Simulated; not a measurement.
# Fe2Si4Gd4, PBE: a self-consistent calculation at fixed positions

Program: an electronic-structure code (development build), plane waves with its own PAW datasets. The cell is a known structure type with other elements put in, then strained and with its atoms displaced. It was generated, and needn't be a real material.

## Input

Lengths are in Å, energies in eV and positions fractional. Keys for the starting density, mixing and convergence are left out.

```yaml
crystal:
  lattice:
    - [0.009549, 4.320982, 0.003248]
    - [5.439599, -2.148436, -0.016749]
    - [-0.473771, 2.152537, -9.087123]
  atoms:
    - { symbol: Fe, position: [0.283131, 0.902794, 0.370679], spin: 4.0 }
    - { symbol: Fe, position: [0.710312, 0.039447, 0.625158], spin: 4.0 }
    - { symbol: Si, position: [0.43051, 0.265135, 0.577525], spin: 0.0 }
    - { symbol: Si, position: [0.608407, 0.676959, 0.419174], spin: 0.0 }
    - { symbol: Si, position: [0.46217, 0.849159, 0.872263], spin: 0.0 }
    - { symbol: Si, position: [0.517698, 0.166044, 0.141225], spin: 0.0 }
    - { symbol: Gd, position: [0.030139, 0.662723, 0.63327], spin: 7.0 }
    - { symbol: Gd, position: [0.015818, 0.343378, 0.314757], spin: 7.0 }
    - { symbol: Gd, position: [0.201254, 0.277546, 0.876093], spin: 7.0 }
    - { symbol: Gd, position: [0.823278, 0.735899, 0.114489], spin: 7.0 }
kpoints:
  mp_grid: { grid: [5, 4, 2], shift: [0.0, 0.5, 0.5] }
magnetization:
  spin_polarized: true
scf:
  occupations: { method: methfessel_paxton, width: 0.0432 }
hamiltonian:
  pseudopotentials: { kind: paw }
  xc: pbe
basis:
  ecutwfc: 420
```

## Result

- Free energy: -48837.5423 eV per cell, -4883.7542 eV per atom (its zero depends on the PAW datasets)
- Energy extrapolated to zero smearing: -48837.5423 eV per cell
- Valence electrons: 120
- k-points at the start of the run: 20
- Spin: collinear
- Total spin moment of the cell: about 29.0 μB

Electrons near each atom are the smooth valence density's integral over a sphere (radii in Å: Fe 1.40, Si 1.40, Gd 1.40). The spheres may overlap, only waves up to 11 Å⁻¹ are summed, and the values aren't ionic charges. The spin moments are the program's own, from other spheres that don't overlap.

| Atom | Electrons | Spin moment, μB |
|---|---|---|
| Fe 1 | 15.55 | -2.06 |
| Fe 2 | 15.60 | 1.90 |
| Si 3 | 3.49 | -0.01 |
| Si 4 | 3.50 | -0.02 |
| Si 5 | 3.19 | -0.04 |
| Si 6 | 3.27 | -0.04 |
| Gd 7 | 15.83 | 6.95 |
| Gd 8 | 15.82 | 6.99 |
| Gd 9 | 15.68 | 6.97 |
| Gd 10 | 15.71 | 7.07 |

Long-wave Fourier components of the smooth valence density, as its integral over the cell times exp(-iG·r), in electrons:

| h k l | d, Å | Re | Im |
|---|---|---|---|
| 0 0 1 | 9.090 | -16.3 | -2.77 |
| 0 1 0 | 5.438 | 7.42 | 4.77 |
| 0 1 -1 | 4.772 | -15.5 | -8.14 |
| 0 1 1 | 4.567 | -2.48 | -2.86 |
| 0 0 2 | 4.545 | -7.76 | -3.54 |
| 1 0 0 | 3.943 | 21.4 | -4.36 |
| 1 -1 1 | 3.930 | 24.3 | 1.58 |
| 1 0 1 | 3.910 | -2.02 | -2.31 |
| 1 -1 0 | 3.902 | -8.07 | 2.42 |
| 0 1 -2 | 3.576 | -21.3 | 8.82 |
| 0 1 2 | 3.405 | 28.0 | 4.90 |
| 1 0 -1 | 3.382 | -0.72 | 4.59 |
| 1 -1 2 | 3.370 | -3.97 | -5.09 |
| 1 0 2 | 3.321 | 33.3 | -0.91 |

A later search on this cell and these settings reached a state 5.3 meV per atom lower, so the state above isn't the ground state.
